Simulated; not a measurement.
# O2Pa2, a composed functional: a self-consistent calculation at fixed positions

Program: an electronic-structure code (development build), plane waves with its own PAW datasets. The cell is strained, with displaced atoms. It was generated, and needn't be a real material.

## Input

Lengths are in Å, energies in eV and positions fractional. Keys for the starting density, mixing and convergence are left out.

```yaml
crystal:
  lattice:
    - [-2.434705, 4.930663, 2.50413]
    - [2.414659, 0.023041, 2.438002]
    - [2.43403, 2.463159, 0.003669]
  atoms:
    - { symbol: O, position: [0.016228, 0.016072, 0.965707] }
    - { symbol: O, position: [0.492118, 0.471694, 0.992847] }
    - { symbol: Pa, position: [0.251957, 0.771487, 0.487153] }
    - { symbol: Pa, position: [0.763962, 0.241251, 0.488336] }
kpoints:
  mp_grid: { grid: [2, 4, 4], shift: [0, 0, 0] }
magnetization:
  spin_polarized: false
scf:
  occupations: { method: fermi_dirac, width: 0.0377 }
hamiltonian:
  pseudopotentials: { kind: paw }
  xc:
    exchange: pbe
    correlation: pbe
    exx: { coeff: 0.372, omega: 0.337 }
basis:
  ecutwfc: 420
```

## Result

The hybrid ran on the mesh above. Its free energy and density were then corrected to a 3×6×6 mesh, by adding the change that a PBE run showed between the two meshes.

- Free energy: -28436.7550 eV per cell, -7109.1887 eV per atom (its zero depends on the PAW datasets)
- Valence electrons: 38
- k-points at the start of the run: 20
- Spin: not polarised

Electrons near each atom are the smooth valence density's integral over a sphere (radii in Å: O 0.95, Pa 1.40). The spheres may overlap, only waves up to 11 Å⁻¹ are summed, and the values aren't ionic charges.

| Atom | Electrons |
|---|---|
| O 1 | 5.80 |
| O 2 | 5.77 |
| Pa 3 | 9.87 |
| Pa 4 | 9.81 |

Long-wave Fourier components of the smooth valence density, as the integral over the cell of the density times exp(-iG·r), in electrons:

| h k l | d, Å | Re | Im |
|---|---|---|---|
| 1 0 0 | 5.694 | 0.72 | -0.85 |
| 1 0 1 | 2.955 | -0.41 | 0.10 |
| 0 1 0 | 2.933 | 0.89 | -1.20 |
| 0 1 1 | 2.933 | -0.76 | -0.53 |
| 2 0 0 | 2.847 | 0.15 | 0.39 |
| 1 1 1 | 2.831 | 0.10 | 1.31 |
| 0 0 1 | 2.826 | 0.18 | 0.46 |
| 1 -1 0 | 2.796 | 0.44 | -0.47 |
| 2 0 1 | 2.458 | 13.4 | 0.45 |
| 1 1 0 | 2.452 | 13.2 | -0.44 |
| 1 -1 -1 | 2.429 | 12.9 | -1.92 |
| 2 1 1 | 2.265 | 0.23 | -1.46 |
| 1 0 -1 | 2.250 | -0.35 | -1.11 |
| 2 -1 0 | 2.229 | -0.77 | -0.01 |

This state isn't known to be the ground state.
